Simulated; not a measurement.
# BaB6, r2SCAN: a self-consistent calculation at fixed positions

Program: an electronic-structure code (development build), plane waves with its own PAW datasets. The cell is a slab in vacuum. It was generated, and needn't be a real material.

## Input

Lengths are in Å, energies in eV and positions fractional. Keys for the starting density, mixing and convergence are left out.

```yaml
crystal:
  lattice:
    - [4.282726, 0.0, 0.0]
    - [-0.042876, -4.200097, 0.0]
    - [0.0, 0.0, 12.296496]
  atoms:
    - { symbol: Ba, position: [0.996089, 0.975933, 0.130583] }
    - { symbol: B, position: [0.545389, 0.155653, 0.320597] }
    - { symbol: B, position: [0.247422, 0.482955, 0.316377] }
    - { symbol: B, position: [0.509927, 0.802573, 0.322357] }
    - { symbol: B, position: [0.824175, 0.47589, 0.30986] }
    - { symbol: B, position: [0.496907, 0.503171, 0.190615] }
    - { symbol: B, position: [0.485567, 0.48627, 0.046688] }
kpoints:
  mp_grid: { grid: [4, 4, 1], shift: [0.5, 0.5, 0.0] }
magnetization:
  spin_polarized: false
scf:
  occupations: { method: fermi_dirac }
  lower_state_search: "off"
hamiltonian:
  pseudopotentials: { kind: paw }
  xc: r2scan
basis:
  ecutwfc: 500
```

## Result

- Free energy: -6897.4424 eV per cell, -985.3489 eV per atom (its zero depends on the PAW datasets)
- Energy extrapolated to zero smearing: -6897.3665 eV per cell
- Valence electrons: 28
- k-points at the start of the run: 8
- Spin: not polarised

Electrons near each atom are the smooth valence density's integral over a sphere (radii in Å: Ba 1.40, B 1.15). The spheres may overlap, only waves up to 11 Å⁻¹ are summed, and the values aren't ionic charges.

| Atom | Electrons |
|---|---|
| Ba 1 | 7.39 |
| B 2 | 3.16 |
| B 3 | 2.94 |
| B 4 | 3.21 |
| B 5 | 2.81 |
| B 6 | 2.90 |
| B 7 | 2.37 |

Long-wave Fourier components of the smooth valence density, as its integral over the cell times exp(-iG·r), in electrons:

| h k l | d, Å | Re | Im |
|---|---|---|---|
| 0 0 1 | 12.296 | 5.32 | -20.6 |
| 0 0 2 | 6.148 | -6.95 | -2.92 |
| 1 0 0 | 4.282 | -1.63 | 0.35 |
| 0 1 0 | 4.200 | -0.80 | 0.41 |
| 0 0 3 | 4.099 | 2.61 | -1.47 |
| 1 0 1 | 4.044 | 2.62 | 0.83 |
| 1 0 -1 | 4.044 | 1.74 | -1.30 |
| 0 1 1 | 3.975 | 1.86 | 0.88 |
| 0 1 -1 | 3.975 | 1.21 | -0.02 |
| 1 0 2 | 3.514 | 0.79 | -4.85 |
| 1 0 -2 | 3.514 | 1.18 | 3.91 |
| 0 1 2 | 3.468 | 1.58 | -3.37 |
| 0 1 -2 | 3.468 | 0.12 | 3.35 |
| 0 0 4 | 3.074 | -3.71 | -4.82 |

This state isn't known to be the ground state.
